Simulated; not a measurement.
# Sr8Br8H8Ga, r2SCAN: a self-consistent calculation at fixed positions

Program: an electronic-structure code (development build), plane waves with its own PAW datasets. The cell is a crystal's, with a point defect. It was generated, and needn't be a real material.

## Input

Lengths are in Å, energies in eV and positions fractional. Keys for the starting density, mixing and convergence are left out.

```yaml
crystal:
  lattice:
    - [8.789866, -0.018498, -0.011922]
    - [-0.018498, 8.673769, -0.055465]
    - [-0.010108, -0.047027, 7.341637]
  atoms:
    - { symbol: Sr, position: [0.122643, 0.135151, 0.200746] }
    - { symbol: Sr, position: [0.131149, 0.624643, 0.203728] }
    - { symbol: Sr, position: [0.626649, 0.127065, 0.199634] }
    - { symbol: Sr, position: [0.625561, 0.624707, 0.192968] }
    - { symbol: Sr, position: [0.372988, 0.366102, 0.799398] }
    - { symbol: Sr, position: [0.375229, 0.873355, 0.796363] }
    - { symbol: Sr, position: [0.87161, 0.373625, 0.79497] }
    - { symbol: Sr, position: [0.878637, 0.872388, 0.792675] }
    - { symbol: Br, position: [0.132049, 0.12259, 0.653291] }
    - { symbol: Br, position: [0.133278, 0.626822, 0.654471] }
    - { symbol: Br, position: [0.622728, 0.129873, 0.640951] }
    - { symbol: Br, position: [0.621255, 0.626385, 0.659677] }
    - { symbol: Br, position: [0.378572, 0.3727, 0.335215] }
    - { symbol: Br, position: [0.370506, 0.876822, 0.351371] }
    - { symbol: Br, position: [0.872466, 0.366313, 0.34393] }
    - { symbol: Br, position: [0.86593, 0.864593, 0.356647] }
    - { symbol: H, position: [0.379905, 0.123841, 0.004397] }
    - { symbol: H, position: [0.372035, 0.613098, 0.997772] }
    - { symbol: H, position: [0.88807, 0.114311, 0.019396] }
    - { symbol: H, position: [0.87676, 0.625643, 0.000232] }
    - { symbol: H, position: [0.11795, 0.364333, 0.002341] }
    - { symbol: H, position: [0.127023, 0.892149, 0.004883] }
    - { symbol: H, position: [0.629544, 0.371383, 0.003661] }
    - { symbol: H, position: [0.628829, 0.875876, 0.004614] }
    - { symbol: Ga, position: [0.396548, 0.114185, 0.514527] }
kpoints:
  mp_grid: { grid: [2, 2, 3], shift: [0.5, 0.5, 0.5] }
magnetization:
  spin_polarized: false
scf:
  occupations: { method: fermi_dirac }
  lower_state_search: "off"
hamiltonian:
  pseudopotentials: { kind: paw }
  xc: r2scan
basis:
  ecutwfc: 500
```

## Result

- Free energy: -54732.4290 eV per cell, -2189.2972 eV per atom (its zero depends on the PAW datasets)
- Energy extrapolated to zero smearing: -54732.3693 eV per cell
- Valence electrons: 157
- k-points at the start of the run: 6
- Spin: not polarised

Electrons near each atom are the smooth valence density's integral over a sphere (radii in Å: Sr 1.40, Br 1.40, H 0.66, Ga 1.40). The spheres may overlap, only waves up to 11 Å⁻¹ are summed, and the values aren't ionic charges.

| Atom | Electrons |
|---|---|
| Sr 1 | 7.98 |
| Sr 2 | 7.94 |
| Sr 3 | 8.01 |
| Sr 4 | 7.95 |
| Sr 5 | 7.98 |
| Sr 6 | 8.00 |
| Sr 7 | 7.94 |
| Sr 8 | 7.95 |
| Br 9 | 6.21 |
| Br 10 | 6.14 |
| Br 11 | 6.33 |
| Br 12 | 6.14 |
| Br 13 | 6.20 |
| Br 14 | 6.23 |
| Br 15 | 6.15 |
| Br 16 | 6.14 |
| H 17 | 0.64 |
| H 18 | 0.64 |
| H 19 | 0.64 |
| H 20 | 0.64 |
| H 21 | 0.64 |
| H 22 | 0.63 |
| H 23 | 0.64 |
| H 24 | 0.64 |
| Ga 25 | 12.63 |

Long-wave Fourier components of the smooth valence density, as its integral over the cell times exp(-iG·r), in electrons:

| h k l | d, Å | Re | Im |
|---|---|---|---|
| 1 0 0 | 8.790 | -10.6 | -7.92 |
| 0 1 0 | 8.673 | 9.25 | -9.01 |
| 0 0 1 | 7.341 | -11.5 | 1.05 |
| 1 -1 0 | 6.187 | -2.04 | -11.7 |
| 1 1 0 | 6.161 | -11.6 | 0.63 |
| 1 0 -1 | 5.642 | 7.68 | 7.50 |
| 0 1 -1 | 5.639 | -9.22 | 5.61 |
| 1 0 1 | 5.627 | 10.0 | 5.99 |
| 0 1 1 | 5.568 | -10.3 | 8.29 |
| 1 -1 1 | 4.748 | 5.62 | 11.2 |
| 1 1 -1 | 4.745 | 10.3 | -0.56 |
| 1 -1 -1 | 4.714 | 1.08 | 10.8 |
| 1 1 1 | 4.694 | 11.4 | -2.46 |
| 2 0 0 | 4.395 | 1.13 | 10.7 |

This state isn't known to be the ground state.
